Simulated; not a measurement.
# Cd2Cr4O8, r2SCAN: a self-consistent calculation at fixed positions

Program: an electronic-structure code (development build), plane waves with its own PAW datasets. The cell is a known structure type with other elements put in, then strained and with its atoms displaced. It was generated, and needn't be a real material.

## Input

Lengths are in Å, energies in eV and positions fractional. Keys for the starting density, mixing and convergence are left out.

```yaml
crystal:
  lattice:
    - [0.017577, 4.37063, 4.347459]
    - [4.368857, 0.069599, 4.295436]
    - [4.424538, 4.374288, 0.013919]
  atoms:
    - { symbol: Cd, position: [0.392651, 0.361134, 0.406588] }
    - { symbol: Cd, position: [0.616704, 0.645181, 0.658088] }
    - { symbol: Cr, position: [0.947285, 0.044142, 0.018675] }
    - { symbol: Cr, position: [0.556003, 0.000848, 0.003329] }
    - { symbol: Cr, position: [0.992134, 0.990741, 0.559831] }
    - { symbol: Cr, position: [0.974675, 0.510117, 0.02766] }
    - { symbol: O, position: [0.194254, 0.2591, 0.200586] }
    - { symbol: O, position: [0.219532, 0.753284, 0.782936] }
    - { symbol: O, position: [0.229921, 0.250816, 0.810854] }
    - { symbol: O, position: [0.771238, 0.180418, 0.769997] }
    - { symbol: O, position: [0.816404, 0.232511, 0.262445] }
    - { symbol: O, position: [0.80549, 0.758412, 0.777697] }
    - { symbol: O, position: [0.246881, 0.784109, 0.219541] }
    - { symbol: O, position: [0.765143, 0.763377, 0.219392] }
kpoints:
  mp_grid: { grid: [4, 4, 4], shift: [0.5, 0.0, 0.0] }
magnetization:
  spin_polarized: false
scf:
  occupations: { method: fermi_dirac, width: 0.0446 }
  lower_state_search: "off"
hamiltonian:
  pseudopotentials: { kind: paw }
  xc: r2scan
basis:
  ecutwfc: 500
```

## Result

- Free energy: -34611.4576 eV per cell, -2472.2470 eV per atom (its zero depends on the PAW datasets)
- Energy extrapolated to zero smearing: -34611.4038 eV per cell
- Valence electrons: 144
- k-points at the start of the run: 32
- Spin: not polarised

Electrons near each atom are the smooth valence density's integral over a sphere (radii in Å: Cd 1.40, Cr 1.40, O 0.95). The spheres may overlap, only waves up to 11 Å⁻¹ are summed, and the values aren't ionic charges.

| Atom | Electrons |
|---|---|
| Cd 1 | 18.88 |
| Cd 2 | 18.84 |
| Cr 3 | 13.71 |
| Cr 4 | 14.38 |
| Cr 5 | 14.45 |
| Cr 6 | 14.81 |
| O 7 | 5.73 |
| O 8 | 5.72 |
| O 9 | 5.67 |
| O 10 | 5.95 |
| O 11 | 5.76 |
| O 12 | 5.85 |
| O 13 | 5.60 |
| O 14 | 5.78 |

Long-wave Fourier components of the smooth valence density, as the integral over the cell of the density times exp(-iG·r), in electrons:

| h k l | d, Å | Re | Im |
|---|---|---|---|
| 1 1 1 | 5.058 | -8.69 | 1.73 |
| 0 0 1 | 5.035 | 8.88 | 5.20 |
| 1 0 0 | 5.031 | 6.60 | 10.4 |
| 0 1 0 | 4.950 | 6.35 | -0.97 |
| 0 1 1 | 4.387 | -3.61 | 3.31 |
| 1 0 1 | 4.337 | 4.82 | 5.51 |
| 1 1 0 | 4.314 | 0.01 | 5.43 |
| 1 1 2 | 3.111 | -28.9 | 11.5 |
| 1 0 -1 | 3.090 | 27.9 | 8.45 |
| 2 1 1 | 3.082 | -33.9 | 3.27 |
| 1 2 1 | 3.062 | -27.9 | 12.6 |
| 1 -1 0 | 3.059 | 26.7 | 10.0 |
| 0 1 -1 | 3.035 | 28.4 | -1.88 |
| 0 1 2 | 2.654 | 31.0 | -15.6 |

This state isn't known to be the ground state. Spin polarisation was switched off, and a magnetic state may lie much lower.
